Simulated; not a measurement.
# Sr2Re4, r2SCAN: a self-consistent calculation at fixed positions

Program: an electronic-structure code (development build), plane waves with its own PAW datasets. The cell is a known structure type with other elements put in, at an estimated volume. It was generated, and needn't be a real material.

## Input

Lengths are in Å, energies in eV and positions fractional. Keys for the starting density, mixing and convergence are left out.

```yaml
crystal:
  lattice:
    - [-2.24619948, 3.5791036, 3.93514995]
    - [4.49239797, 0.0, 0.0]
    - [2.24619948, 3.5791036, -3.93514995]
  atoms:
    - { symbol: Sr, position: [0.8, 0.55, 0.7] }
    - { symbol: Sr, position: [0.2, 0.45, 0.3] }
    - { symbol: Re, position: [0.22, 0.16, 0.9] }
    - { symbol: Re, position: [0.6, 0.16, 0.28] }
    - { symbol: Re, position: [0.78, 0.84, 0.1] }
    - { symbol: Re, position: [0.4, 0.84, 0.72] }
kpoints:
  mp_grid: { grid: [4, 5, 4], shift: [0.0, 0.0, 0.0] }
magnetization:
  spin_polarized: false
scf:
  occupations: { method: fermi_dirac }
  lower_state_search: "off"
hamiltonian:
  pseudopotentials: { kind: paw }
  xc: r2scan
basis:
  ecutwfc: 500
```

## Result

- Free energy: -50628.8616 eV per cell, -8438.1436 eV per atom (its zero depends on the PAW datasets)
- Energy extrapolated to zero smearing: -50628.7787 eV per cell
- Valence electrons: 80
- k-points at the start of the run: 27
- Spin: not polarised

Electrons near each atom are the smooth valence density's integral over a sphere (radii in Å: Sr 1.40, Re 1.40). The spheres may overlap, only waves up to 11 Å⁻¹ are summed, and the values aren't ionic charges.

| Atom | Electrons |
|---|---|
| Sr 1 | 8.26 |
| Sr 2 | 8.26 |
| Re 3 | 13.67 |
| Re 4 | 13.67 |
| Re 5 | 13.67 |
| Re 6 | 13.67 |

Long-wave Fourier components of the smooth valence density, as its integral over the cell times exp(-iG·r), in electrons:

| h k l | d, Å | Re | Im |
|---|---|---|---|
| 0 0 1 | 5.295 | 10.6 | 0.00 |
| 1 0 0 | 5.295 | -10.6 | 0.00 |
| 1 0 -1 | 3.935 | -7.80 | 0.00 |
| 0 1 0 | 3.901 | 10.7 | 0.00 |
| 1 -1 -1 | 3.901 | 10.7 | 0.00 |
| 1 0 1 | 3.579 | 17.2 | 0.00 |
| 0 1 -1 | 2.735 | 14.8 | 0.00 |
| 1 1 0 | 2.735 | -14.8 | 0.00 |
| 1 -1 -2 | 2.735 | 14.8 | 0.00 |
| 2 -1 -1 | 2.735 | -14.8 | 0.00 |
| 0 0 2 | 2.648 | -15.3 | 0.00 |
| 2 0 0 | 2.648 | -15.3 | 0.00 |
| 0 1 2 | 2.637 | 18.4 | 0.00 |
| 1 1 1 | 2.637 | 18.4 | 0.00 |

This state isn't known to be the ground state.
